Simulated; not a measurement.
# Se8Au2P2, PBE with spin-orbit coupling: a self-consistent calculation at fixed positions

Program: an electronic-structure code (development build), plane waves with its own PAW datasets. The cell is a known structure type with other elements put in, then strained and with its atoms displaced. It was generated, and needn't be a real material.

## Input

Lengths are in Å, energies in eV and positions fractional. Keys for the starting density, mixing and convergence are left out.

```yaml
crystal:
  lattice:
    - [6.042349, -0.150379, -0.008421]
    - [1.152258, 7.06134, -0.041609]
    - [0.295208, 1.622416, 8.293196]
  atoms:
    - { symbol: Se, position: [0.402481, 0.229148, 0.381001] }
    - { symbol: Se, position: [0.614555, 0.726018, 0.657168] }
    - { symbol: Se, position: [0.07889, 0.013786, 0.674334] }
    - { symbol: Se, position: [0.970052, 0.961289, 0.287062] }
    - { symbol: Se, position: [0.172128, 0.490169, 0.6605] }
    - { symbol: Se, position: [0.817778, 0.476464, 0.320922] }
    - { symbol: Au, position: [0.955509, 0.967242, 0.01029] }
    - { symbol: Au, position: [0.481912, 0.522299, 0.530541] }
    - { symbol: Se, position: [0.73613, 0.303247, 0.983706] }
    - { symbol: Se, position: [0.297707, 0.702151, 0.045188] }
    - { symbol: P, position: [0.737913, 0.22212, 0.259171] }
    - { symbol: P, position: [0.219032, 0.756581, 0.772177] }
kpoints:
  mp_grid: { grid: [3, 3, 2], shift: [0.0, 0.5, 0.0] }
magnetization:
  noncollinear: true
  spin_orbit: true
scf:
  occupations: { method: fermi_dirac }
hamiltonian:
  pseudopotentials: { kind: paw_fr }
  xc: pbe
basis:
  ecutwfc: 420
```

## Result

- Free energy: -71636.1648 eV per cell, -5969.6804 eV per atom (its zero depends on the PAW datasets)
- Energy extrapolated to zero smearing: -71636.1313 eV per cell
- Valence electrons: 176
- k-points at the start of the run: 10
- Spin: spinor wavefunctions, with every site's spin moment under 0.01 μB

Electrons near each atom are the smooth valence density's integral over a sphere (radii in Å: Se 1.40, Au 1.40, P 1.39). The spheres may overlap, only waves up to 11 Å⁻¹ are summed, and the values aren't ionic charges.

| Atom | Electrons |
|---|---|
| Se 1 | 14.96 |
| Se 2 | 15.17 |
| Se 3 | 15.25 |
| Se 4 | 15.20 |
| Se 5 | 15.33 |
| Se 6 | 15.13 |
| Au 7 | 17.86 |
| Au 8 | 18.26 |
| Se 9 | 14.95 |
| Se 10 | 14.92 |
| P 11 | 5.20 |
| P 12 | 5.10 |

Long-wave Fourier components of the smooth valence density, as its integral over the cell times exp(-iG·r), in electrons:

| h k l | d, Å | Re | Im |
|---|---|---|---|
| 0 0 1 | 8.303 | -14.1 | -0.28 |
| 0 1 0 | 6.963 | -9.14 | 5.23 |
| 1 0 0 | 5.988 | 11.1 | 0.77 |
| 0 1 1 | 5.907 | 6.72 | -1.93 |
| 0 1 -1 | 4.902 | 44.6 | 11.5 |
| 1 1 0 | 4.873 | 58.4 | 0.12 |
| 1 0 1 | 4.864 | 43.3 | 5.36 |
| 1 0 -1 | 4.850 | 5.87 | 15.6 |
| 1 1 1 | 4.471 | 39.8 | 0.12 |
| 1 -1 0 | 4.267 | 28.9 | -1.73 |
| 0 0 2 | 4.151 | 9.28 | -15.8 |
| 1 -1 -1 | 3.982 | -5.93 | -3.55 |
| 1 1 -1 | 3.977 | 23.0 | 8.73 |
| 0 1 2 | 3.901 | 20.9 | 1.86 |

This state isn't known to be the ground state.
